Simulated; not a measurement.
# Cl, PBE: a self-consistent calculation at fixed positions

Program: an electronic-structure code (development build), plane waves with its own PAW datasets. The system is an isolated atom, molecule or cluster in a periodic box.

## Input

Lengths are in Å, energies in eV and positions fractional. Keys for the starting density, mixing and convergence are left out.

```yaml
crystal:
  lattice:
    - [8.736456, 0.0, 0.0]
    - [0.0, 5.342988, 0.0]
    - [0.0, 0.0, 6.535842]
  atoms:
    - { symbol: Cl, position: [0.118435, 0.262267, 0.327991] }
kpoints:
  mp_grid: { grid: [1, 1, 1], shift: [0.0, 0.0, 0.0] }
magnetization:
  spin_polarized: false
scf:
  occupations: { method: fermi_dirac }
  lower_state_search: "off"
hamiltonian:
  pseudopotentials: { kind: paw }
  xc: pbe
basis:
  ecutwfc: 420
```

## Result

- Free energy: -1077.9026 eV per cell, -1077.9026 eV per atom (its zero depends on the PAW datasets)
- Energy extrapolated to zero smearing: -1077.7675 eV per cell
- Valence electrons: 7
- k-points at the start of the run: 1
- Spin: not polarised

Electrons near each atom are the smooth valence density's integral over a sphere (radii in Å: Cl 1.28). The spheres may overlap, only waves up to 11 Å⁻¹ are summed, and the values aren't ionic charges.

| Atom | Electrons |
|---|---|
| Cl 1 | 5.82 |

Long-wave Fourier components of the smooth valence density, as its integral over the cell times exp(-iG·r), in electrons:

| h k l | d, Å | Re | Im |
|---|---|---|---|
| 1 0 0 | 8.736 | 4.71 | -4.33 |
| 0 0 1 | 6.536 | -2.81 | -5.27 |
| 0 1 0 | 5.343 | -0.43 | -5.54 |
| 1 0 1 | 5.233 | -5.17 | -1.81 |
| 1 0 -1 | 5.233 | 1.38 | 5.30 |
| 1 1 0 | 4.558 | -3.73 | -3.47 |
| 1 -1 0 | 4.558 | 3.15 | 4.00 |
| 2 0 0 | 4.368 | 0.41 | -4.91 |
| 0 1 1 | 4.137 | -4.02 | 2.56 |
| 0 1 -1 | 4.137 | 4.36 | 1.91 |
| 1 1 1 | 3.739 | -1.12 | 4.23 |
| 1 1 -1 | 3.739 | 4.14 | -1.42 |
| 1 -1 1 | 3.739 | 1.76 | -4.00 |
| 1 -1 -1 | 3.739 | -4.31 | 0.77 |

This state isn't known to be the ground state.
